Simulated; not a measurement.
# RbZn4P3, a composed functional: a self-consistent calculation at fixed positions

Program: an electronic-structure code (development build), plane waves with its own PAW datasets. The cell is strained, with displaced atoms. It was generated, and needn't be a real material.

## Input

Lengths are in Å, energies in eV and positions fractional. Keys for the starting density, mixing and convergence are left out.

```yaml
crystal:
  lattice:
    - [4.070352, 0.000592, 0.000623]
    - [0.000592, 4.085295, 0.007255]
    - [0.001546, 0.017996, 10.099973]
  atoms:
    - { symbol: Rb, position: [0.000498, 0.034065, 0.488132] }
    - { symbol: Zn, position: [0.025915, 0.509149, 0.160501] }
    - { symbol: Zn, position: [0.530634, 0.973723, 0.170823] }
    - { symbol: Zn, position: [0.956237, 0.508389, 0.861416] }
    - { symbol: Zn, position: [0.499572, 0.997788, 0.829577] }
    - { symbol: P, position: [0.496807, 0.480601, 0.272412] }
    - { symbol: P, position: [0.494864, 0.49422, 0.707192] }
    - { symbol: P, position: [0.98158, 0.996067, 0.006994] }
kpoints:
  mp_grid: { grid: [3, 3, 1], shift: [0, 0, 0] }
magnetization:
  spin_polarized: false
scf:
  occupations: { method: fermi_dirac, width: 0.1319 }
hamiltonian:
  pseudopotentials: { kind: paw }
  xc: { preset: r2scan0, exx: 0.289 }
basis:
  ecutwfc: 500
```

## Result

The hybrid ran on the mesh above. Its free energy and density were then corrected to a 5×5×2 mesh, by adding the change that an r2SCAN run showed between the two meshes.

- Free energy: -18853.3781 eV per cell, -2356.6723 eV per atom (its zero depends on the PAW datasets)
- Valence electrons: 72
- k-points at the start of the run: 5
- Spin: not polarised

Electrons near each atom are the smooth valence density's integral over a sphere (radii in Å: Rb 1.40, Zn 1.40, P 1.39). The spheres may overlap, only waves up to 11 Å⁻¹ are summed, and the values aren't ionic charges.

| Atom | Electrons |
|---|---|
| Rb 1 | 7.47 |
| Zn 2 | 11.42 |
| Zn 3 | 11.46 |
| Zn 4 | 11.24 |
| Zn 5 | 11.26 |
| P 6 | 4.79 |
| P 7 | 4.52 |
| P 8 | 4.68 |

Long-wave Fourier components of the smooth valence density, as its integral over the cell times exp(-iG·r), in electrons:

| h k l | d, Å | Re | Im |
|---|---|---|---|
| 0 0 1 | 10.100 | 19.1 | -1.84 |
| 0 0 2 | 5.050 | -14.0 | 0.68 |
| 0 1 0 | 4.085 | 2.27 | 1.18 |
| 1 0 0 | 4.070 | 2.15 | 3.06 |
| 0 1 1 | 3.792 | -2.42 | 3.10 |
| 0 1 -1 | 3.783 | -4.43 | 2.27 |
| 1 0 1 | 3.776 | -1.24 | 0.59 |
| 1 0 -1 | 3.775 | 1.97 | 3.51 |
| 0 0 3 | 3.367 | -34.2 | 2.63 |
| 0 1 2 | 3.182 | 7.28 | -1.40 |
| 0 1 -2 | 3.171 | 4.69 | -2.01 |
| 1 0 2 | 3.170 | 12.2 | 0.92 |
| 1 0 -2 | 3.169 | 16.5 | -1.63 |
| 1 1 0 | 2.884 | -23.8 | -0.14 |

This state isn't known to be the ground state.
